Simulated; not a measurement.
# Mn2Cu2S4, r2SCAN +U: a self-consistent calculation at fixed positions

Program: an electronic-structure code (development build), plane waves with its own PAW datasets. The cell is a known structure type with other elements put in, at an estimated volume. It was generated, and needn't be a real material.

## Input

Lengths are in Å, energies in eV and positions fractional. Keys for the starting density, mixing and convergence are left out.

```yaml
crystal:
  lattice:
    - [0.0, 5.27678056, 0.0]
    - [5.27678056, 0.0, 0.0]
    - [2.63838978, 2.63838978, -5.16732006]
  atoms:
    - { symbol: Mn, position: [0.0, 0.0, 0.0], spin: 4.5 }
    - { symbol: Mn, position: [0.75, 0.25, 0.5], spin: -4.5 }
    - { symbol: Cu, position: [0.5, 0.5, 0.0], spin: 1.0 }
    - { symbol: Cu, position: [0.25, 0.75, 0.5], spin: -1.0 }
    - { symbol: S, position: [0.375, 0.397, 0.75] }
    - { symbol: S, position: [0.603, 0.125, 0.25] }
    - { symbol: S, position: [0.875, 0.853, 0.75] }
    - { symbol: S, position: [0.147, 0.625, 0.25] }
kpoints:
  mp_grid: { grid: [4, 4, 4], shift: [0.0, 0.0, 0.5] }
magnetization:
  spin_polarized: true
scf:
  occupations: { method: fermi_dirac }
hamiltonian:
  pseudopotentials: { kind: paw }
  xc: r2scan
  hubbard:
    projectors: all-electron-ortho-atomic
    sites:
      - { species: Cu, l: d, u_eff: 5.67 }
      - { species: Mn, l: d, u_eff: 3.34 }
basis:
  ecutwfc: 500
```

## Result

- Free energy: -24695.6574 eV per cell, -3086.9572 eV per atom (its zero depends on the PAW datasets)
- Energy extrapolated to zero smearing: -24695.6071 eV per cell
- Valence electrons: 92
- k-points at the start of the run: 12
- Spin: collinear
- Total spin moment of the cell: about -8.0 μB

Electrons near each atom are the smooth valence density's integral over a sphere (radii in Å: Mn 1.40, Cu 1.40, S 1.32). The spheres may overlap, only waves up to 11 Å⁻¹ are summed, and the values aren't ionic charges. The spin moments are the program's own, from other spheres that don't overlap.

| Atom | Electrons | Spin moment, μB |
|---|---|---|
| Mn 1 | 14.31 | -4.13 |
| Mn 2 | 14.31 | -4.13 |
| Cu 3 | 19.16 | 0.16 |
| Cu 4 | 19.16 | 0.16 |
| S 5 | 5.58 | 0.17 |
| S 6 | 5.58 | 0.17 |
| S 7 | 5.58 | 0.17 |
| S 8 | 5.58 | 0.17 |

Long-wave Fourier components of the smooth valence density, as its integral over the cell times exp(-iG·r), in electrons:

| h k l | d, Å | Re | Im |
|---|---|---|---|
| 0 1 0 | 4.700 | -5.19 | 5.19 |
| 0 1 1 | 4.700 | -5.19 | -5.19 |
| 1 0 0 | 4.700 | -5.19 | -5.19 |
| 1 0 1 | 4.700 | -5.19 | 5.19 |
| 1 1 0 | 3.025 | 49.9 | 10.7 |
| 1 1 2 | 3.025 | 49.9 | -10.7 |
| 1 -1 1 | 3.025 | 49.9 | 10.7 |
| 1 -1 -1 | 3.025 | 49.9 | -10.7 |
| 0 1 2 | 2.885 | -3.82 | 3.82 |
| 0 1 -1 | 2.885 | -3.82 | -3.82 |
| 1 0 2 | 2.885 | -3.82 | -3.82 |
| 1 0 -1 | 2.885 | -3.82 | 3.82 |
| 0 2 1 | 2.638 | 38.4 | 0.00 |
| 2 0 1 | 2.638 | 38.4 | 0.00 |

This state isn't known to be the ground state.
